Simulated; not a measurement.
# Te4Ce2, PBE +U: a self-consistent calculation at fixed positions

Program: an electronic-structure code (development build), plane waves with its own PAW datasets. The cell matches entry 9008336 of the Crystallography Open Database, at 0.995 times its volume per atom.

## Input

Lengths are in Å, energies in eV and positions fractional. Keys for the starting density, mixing and convergence are left out.

```yaml
crystal:
  lattice:
    - [4.51234113, 0.0, 0.0]
    - [0.0, 4.51234113, 0.0]
    - [0.0, 0.0, 9.1045467]
  atoms:
    - { symbol: Te, position: [0.0, 0.0, 0.0], spin: 0.0 }
    - { symbol: Te, position: [0.5, 0.5, 0.0], spin: 0.0 }
    - { symbol: Te, position: [0.5, 0.0, 0.625], spin: 0.0 }
    - { symbol: Te, position: [0.0, 0.5, 0.375], spin: 0.0 }
    - { symbol: Ce, position: [0.5, 0.0, 0.26], spin: 1.0 }
    - { symbol: Ce, position: [0.0, 0.5, 0.74], spin: -1.0 }
kpoints:
  mp_grid: { grid: [4, 4, 2], shift: [0.0, 0.0, 0.5] }
magnetization:
  spin_polarized: true
scf:
  occupations: { method: fermi_dirac, width: 0.0103 }
hamiltonian:
  pseudopotentials: { kind: paw }
  xc: pbe
  hubbard:
    projectors: all-electron-ortho-atomic
    sites: [{ species: Ce, l: f, u: 3.94, j: 0.59 }]
basis:
  ecutwfc: 420
```

## Result

- Free energy: -41077.4107 eV per cell, -6846.2351 eV per atom (its zero depends on the PAW datasets)
- Energy extrapolated to zero smearing: -41077.4107 eV per cell
- Valence electrons: 88
- k-points at the start of the run: 6
- Spin: collinear
- Total spin moment of the cell: about 0.0 μB

Electrons near each atom are the smooth valence density's integral over a sphere (radii in Å: Te 1.40, Ce 1.40). The spheres may overlap, only waves up to 11 Å⁻¹ are summed, and the values aren't ionic charges. The spin moments are the program's own, from other spheres that don't overlap.

| Atom | Electrons | Spin moment, μB |
|---|---|---|
| Te 1 | 14.14 | 0.00 |
| Te 2 | 14.14 | 0.00 |
| Te 3 | 14.17 | 0.01 |
| Te 4 | 14.17 | -0.01 |
| Ce 5 | 9.26 | 1.00 |
| Ce 6 | 9.26 | -1.00 |

Long-wave Fourier components of the smooth valence density, as its integral over the cell times exp(-iG·r), in electrons:

| h k l | d, Å | Re | Im |
|---|---|---|---|
| 0 0 1 | 9.104 | 7.31 | 0.00 |
| 0 0 2 | 4.552 | 9.75 | 0.00 |
| 0 1 1 | 4.043 | 0.00 | 3.12 |
| 0 1 -1 | 4.043 | 0.00 | -3.12 |
| 1 0 1 | 4.043 | 0.00 | -3.12 |
| 1 0 -1 | 4.043 | 0.00 | 3.12 |
| 0 1 2 | 3.205 | 0.00 | -18.7 |
| 0 1 -2 | 3.205 | 0.00 | 18.7 |
| 1 0 2 | 3.205 | 0.00 | 18.7 |
| 1 0 -2 | 3.205 | 0.00 | -18.7 |
| 1 1 0 | 3.191 | -10.1 | 0.00 |
| 1 -1 0 | 3.191 | -10.1 | 0.00 |
| 0 0 3 | 3.035 | 33.9 | 0.00 |
| 1 1 1 | 3.011 | 32.8 | 0.00 |

This state isn't known to be the ground state. An open f shell has many self-consistent states, and a run often ends in a higher one.
